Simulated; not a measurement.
# Cu2P2O6, r2SCAN: a self-consistent calculation at fixed positions

Program: an electronic-structure code (development build), plane waves with its own PAW datasets. The cell is disordered. It was generated, and needn't be a real material.

## Input

Lengths are in Å, energies in eV and positions fractional. Keys for the starting density, mixing and convergence are left out.

```yaml
crystal:
  lattice:
    - [4.790608, 0.305726, 0.037219]
    - [0.401389, 5.019231, -0.705658]
    - [-0.595988, -0.658742, 5.458906]
  atoms:
    - { symbol: Cu, position: [0.952608, 0.986781, 0.902658] }
    - { symbol: Cu, position: [0.162682, 0.404802, 0.708578] }
    - { symbol: P, position: [0.952104, 0.58553, 0.175792] }
    - { symbol: P, position: [0.426713, 0.743453, 0.12381] }
    - { symbol: O, position: [0.775995, 0.31668, 0.378601] }
    - { symbol: O, position: [0.466728, 0.82251, 0.688625] }
    - { symbol: O, position: [0.667776, 0.40541, 0.832507] }
    - { symbol: O, position: [0.07937, 0.010062, 0.354453] }
    - { symbol: O, position: [0.455015, 0.133397, 0.996344] }
    - { symbol: O, position: [0.370359, 0.402941, 0.319649] }
kpoints:
  mp_grid: { grid: [4, 4, 4], shift: [0.0, 0.5, 0.5] }
magnetization:
  spin_polarized: false
scf:
  occupations: { method: fermi_dirac }
  lower_state_search: "off"
hamiltonian:
  pseudopotentials: { kind: paw }
  xc: r2scan
basis:
  ecutwfc: 500
```

## Result

- Free energy: -18167.5078 eV per cell, -1816.7508 eV per atom (its zero depends on the PAW datasets)
- Energy extrapolated to zero smearing: -18167.3782 eV per cell
- Valence electrons: 84
- k-points at the start of the run: 32
- Spin: not polarised

Electrons near each atom are the smooth valence density's integral over a sphere (radii in Å: Cu 1.40, P 1.39, O 0.95). The spheres may overlap, only waves up to 11 Å⁻¹ are summed, and the values aren't ionic charges.

| Atom | Electrons |
|---|---|
| Cu 1 | 17.89 |
| Cu 2 | 17.91 |
| P 3 | 4.04 |
| P 4 | 3.99 |
| O 5 | 5.26 |
| O 6 | 5.26 |
| O 7 | 5.36 |
| O 8 | 5.36 |
| O 9 | 5.30 |
| O 10 | 5.34 |

Long-wave Fourier components of the smooth valence density, as its integral over the cell times exp(-iG·r), in electrons:

| h k l | d, Å | Re | Im |
|---|---|---|---|
| 0 0 1 | 5.321 | 10.0 | 18.0 |
| 0 1 0 | 4.872 | 0.34 | -13.7 |
| 1 0 0 | 4.740 | 13.9 | -8.93 |
| 0 1 -1 | 4.152 | 12.7 | 5.82 |
| 1 0 -1 | 3.677 | -1.73 | -1.08 |
| 1 1 0 | 3.615 | 7.06 | 6.01 |
| 1 0 1 | 3.416 | 9.62 | 15.5 |
| 1 1 -1 | 3.399 | 11.7 | 14.7 |
| 1 -1 0 | 3.214 | 12.4 | 11.2 |
| 0 1 1 | 3.213 | 17.6 | 0.59 |
| 1 -1 1 | 2.905 | -8.02 | -3.24 |
| 1 1 1 | 2.701 | 4.32 | -1.34 |
| 0 0 2 | 2.661 | -12.1 | 15.6 |
| 0 1 -2 | 2.630 | 12.3 | -11.2 |

This state isn't known to be the ground state.
